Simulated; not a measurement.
# Sc3Si3Ge3, a composed functional: a self-consistent calculation at fixed positions

Program: an electronic-structure code (development build), plane waves with its own PAW datasets. The cell is a known structure type with other elements put in, then strained and with its atoms displaced. It was generated, and needn't be a real material.

## Input

Lengths are in Å, energies in eV and positions fractional. Keys for the starting density, mixing and convergence are left out.

```yaml
crystal:
  lattice:
    - [3.220005, 5.608223, -0.046213]
    - [-3.221721, 5.609214, -0.027166]
    - [-0.011669, -0.025956, 3.968291]
  atoms:
    - { symbol: Sc, position: [0.562015, 0.444436, 0.44849] }
    - { symbol: Sc, position: [0.43197, 0.035872, 0.577874] }
    - { symbol: Sc, position: [0.010309, 0.564465, 0.483353] }
    - { symbol: Si, position: [0.290606, 0.717324, 0.005261] }
    - { symbol: Si, position: [0.772552, 0.966213, 0.960208] }
    - { symbol: Si, position: [0.975933, 0.251007, 0.92854] }
    - { symbol: Ge, position: [0.695078, 0.658786, 0.989216] }
    - { symbol: Ge, position: [0.359133, 0.33125, 0.022182] }
    - { symbol: Ge, position: [0.999761, 0.014728, 0.514467] }
kpoints:
  mp_grid: { grid: [3, 3, 5], shift: [0.0, 0.0, 0.5] }
magnetization:
  spin_polarized: false
scf:
  occupations: { method: cold, width: 0.1006 }
  lower_state_search: "off"
hamiltonian:
  pseudopotentials: { kind: paw }
  xc: { exchange: { b88: 0.26, rpw86: 0.74 }, correlation: vwn5 }
basis:
  ecutwfc: 420
```

## Result

- Free energy: -21568.3248 eV per cell, -2396.4805 eV per atom (its zero depends on the PAW datasets)
- Energy extrapolated to zero smearing: -21568.3269 eV per cell
- Valence electrons: 87
- k-points at the start of the run: 23
- Spin: not polarised

Electrons near each atom are the smooth valence density's integral over a sphere (radii in Å: Sc 1.40, Si 1.40, Ge 1.40). The spheres may overlap, only waves up to 11 Å⁻¹ are summed, and the values aren't ionic charges.

| Atom | Electrons |
|---|---|
| Sc 1 | 9.94 |
| Sc 2 | 9.89 |
| Sc 3 | 9.79 |
| Si 4 | 3.67 |
| Si 5 | 3.73 |
| Si 6 | 3.72 |
| Ge 7 | 13.63 |
| Ge 8 | 13.62 |
| Ge 9 | 13.40 |

Long-wave Fourier components of the smooth valence density, as its integral over the cell times exp(-iG·r), in electrons:

| h k l | d, Å | Re | Im |
|---|---|---|---|
| 1 1 0 | 5.608 | -4.68 | 2.39 |
| 0 1 0 | 5.587 | -6.42 | -2.59 |
| 1 0 0 | 5.585 | -4.88 | 1.67 |
| 0 0 1 | 3.968 | -5.28 | 1.96 |
| 1 1 -1 | 3.259 | -16.1 | 4.48 |
| 1 0 -1 | 3.253 | -14.1 | 1.77 |
| 0 1 -1 | 3.237 | -12.2 | -5.53 |
| 1 2 0 | 3.234 | 19.2 | -8.58 |
| 2 1 0 | 3.233 | 21.6 | 0.51 |
| 0 1 1 | 3.233 | -13.8 | 9.47 |
| 1 -1 0 | 3.221 | 22.4 | -10.8 |
| 1 1 1 | 3.219 | -9.90 | -3.06 |
| 1 0 1 | 3.217 | -14.3 | 3.01 |
| 2 2 0 | 2.804 | 14.2 | -2.63 |

This state isn't known to be the ground state.
